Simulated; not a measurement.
# Mn2F6Ag2, LDA: a self-consistent calculation at fixed positions

Program: an electronic-structure code (development build), plane waves with its own PAW datasets. The cell is a known structure type with other elements put in, then strained and with its atoms displaced. It was generated, and needn't be a real material.

## Input

Lengths are in Å, energies in eV and positions fractional. Keys for the starting density, mixing and convergence are left out.

```yaml
crystal:
  lattice:
    - [-2.899054, 2.723929, 3.738275]
    - [2.796156, -2.778813, 3.702236]
    - [2.935389, 2.815148, -3.77947]
  atoms:
    - { symbol: Mn, position: [0.509812, 0.030279, 0.502499] }
    - { symbol: Mn, position: [0.97917, 0.472555, 0.479099] }
    - { symbol: F, position: [0.748533, 0.219675, 0.479002] }
    - { symbol: F, position: [0.260161, 0.771316, 0.507908] }
    - { symbol: Ag, position: [0.248807, 0.262839, 0.983725] }
    - { symbol: Ag, position: [0.756345, 0.73764, 0.025987] }
    - { symbol: F, position: [0.723639, 0.237365, 0.969391] }
    - { symbol: F, position: [0.223121, 0.243733, 0.495059] }
    - { symbol: F, position: [0.277949, 0.762088, 0.062533] }
    - { symbol: F, position: [0.768203, 0.721175, 0.508344] }
kpoints:
  mp_grid: { grid: [4, 4, 5], shift: [0.5, 0.5, 0.5] }
magnetization:
  spin_polarized: false
scf:
  occupations: { method: gaussian, width: 0.0296 }
  lower_state_search: "off"
hamiltonian:
  pseudopotentials: { kind: paw }
  xc: lda
basis:
  ecutwfc: 420
```

## Result

- Free energy: -27355.2356 eV per cell, -2735.5236 eV per atom (its zero depends on the PAW datasets)
- Energy extrapolated to zero smearing: -27355.2303 eV per cell
- Valence electrons: 110
- k-points at the start of the run: 40
- Spin: not polarised

Electrons near each atom are the smooth valence density's integral over a sphere (radii in Å: Mn 1.40, F 0.96, Ag 1.40). The spheres may overlap, only waves up to 11 Å⁻¹ are summed, and the values aren't ionic charges.

| Atom | Electrons |
|---|---|
| Mn 1 | 16.13 |
| Mn 2 | 15.47 |
| F 3 | 6.84 |
| F 4 | 6.69 |
| Ag 5 | 17.79 |
| Ag 6 | 17.79 |
| F 7 | 6.70 |
| F 8 | 6.71 |
| F 9 | 6.71 |
| F 10 | 6.70 |

Long-wave Fourier components of the smooth valence density, as its integral over the cell times exp(-iG·r), in electrons:

| h k l | d, Å | Re | Im |
|---|---|---|---|
| 1 0 -1 | 4.600 | -3.84 | -0.43 |
| 0 1 0 | 4.481 | -0.41 | -4.42 |
| 0 1 -1 | 4.473 | -8.49 | 2.30 |
| 1 0 0 | 4.412 | -0.17 | 2.38 |
| 0 0 1 | 4.007 | -6.76 | -3.79 |
| 1 -1 0 | 3.957 | -6.28 | -1.71 |
| 1 1 -1 | 3.719 | 6.08 | 2.29 |
| 1 -1 -1 | 2.865 | 33.9 | -1.10 |
| 1 -1 1 | 2.769 | 33.5 | 2.80 |
| 1 1 -2 | 2.767 | -32.3 | 0.22 |
| 2 0 -1 | 2.721 | -32.8 | -1.45 |
| 0 2 -1 | 2.699 | -31.2 | 2.19 |
| 1 1 0 | 2.687 | -32.0 | -1.52 |
| 1 0 -2 | 2.442 | 0.50 | -0.52 |

This state isn't known to be the ground state.
